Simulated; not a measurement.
# La2C2N4Br2, PBE: a self-consistent calculation at fixed positions

Program: an electronic-structure code (development build), plane waves with its own PAW datasets. The cell is a known structure type with other elements put in, then strained and with its atoms displaced. It was generated, and needn't be a real material.

## Input

Lengths are in Å, energies in eV and positions fractional. Keys for the starting density, mixing and convergence are left out.

```yaml
crystal:
  lattice:
    - [5.491212, -0.050017, -0.016812]
    - [-0.037819, 4.085541, 0.045734]
    - [-1.473062, 0.09731, 7.466097]
  atoms:
    - { symbol: La, position: [0.824793, 0.239663, 0.262424] }
    - { symbol: La, position: [0.169674, 0.745245, 0.740981] }
    - { symbol: C, position: [0.642058, 0.259649, 0.64182] }
    - { symbol: C, position: [0.349, 0.745193, 0.364504] }
    - { symbol: "N", position: [0.571808, 0.764368, 0.348068] }
    - { symbol: "N", position: [0.437504, 0.255036, 0.653044] }
    - { symbol: Br, position: [0.740818, 0.746215, 0.958105] }
    - { symbol: Br, position: [0.261912, 0.236677, 0.040483] }
    - { symbol: "N", position: [0.116255, 0.750067, 0.382702] }
    - { symbol: "N", position: [0.876378, 0.234429, 0.62605] }
kpoints:
  mp_grid: { grid: [4, 5, 3], shift: [0.5, 0.5, 0.0] }
magnetization:
  spin_polarized: false
scf:
  occupations: { method: cold, width: 0.0775 }
  lower_state_search: "off"
hamiltonian:
  pseudopotentials: { kind: paw }
  xc: pbe
basis:
  ecutwfc: 420
```

## Result

- Free energy: -20114.7393 eV per cell, -2011.4739 eV per atom (its zero depends on the PAW datasets)
- Energy extrapolated to zero smearing: -20114.7393 eV per cell
- Valence electrons: 64
- k-points at the start of the run: 30
- Spin: not polarised

Electrons near each atom are the smooth valence density's integral over a sphere (radii in Å: La 1.40, C 1.06, N 1.02, Br 1.40). The spheres may overlap, only waves up to 11 Å⁻¹ are summed, and the values aren't ionic charges.

| Atom | Electrons |
|---|---|
| La 1 | 8.12 |
| La 2 | 8.11 |
| C 3 | 5.28 |
| C 4 | 4.88 |
| N 5 | 5.24 |
| N 6 | 5.49 |
| Br 7 | 6.19 |
| Br 8 | 6.19 |
| N 9 | 5.17 |
| N 10 | 5.16 |

Long-wave Fourier components of the smooth valence density, as its integral over the cell times exp(-iG·r), in electrons:

| h k l | d, Å | Re | Im |
|---|---|---|---|
| 0 0 1 | 7.460 | -6.38 | 0.38 |
| 1 0 0 | 5.384 | 0.92 | 0.45 |
| 1 0 -1 | 4.840 | -3.64 | -0.20 |
| 0 1 0 | 4.084 | 0.88 | -0.01 |
| 1 0 1 | 4.008 | 4.90 | -0.13 |
| 0 0 2 | 3.730 | -7.05 | 0.28 |
| 0 1 1 | 3.617 | 3.39 | -0.90 |
| 0 1 -1 | 3.549 | -3.62 | 0.66 |
| 1 0 -2 | 3.394 | -3.16 | -0.91 |
| 1 -1 0 | 3.276 | -6.88 | -0.12 |
| 1 1 0 | 3.233 | 7.27 | 0.97 |
| 1 -1 -1 | 3.163 | 2.71 | -0.58 |
| 1 1 -1 | 3.081 | -3.08 | -1.35 |
| 1 1 1 | 2.863 | -16.2 | -0.15 |

This state isn't known to be the ground state.
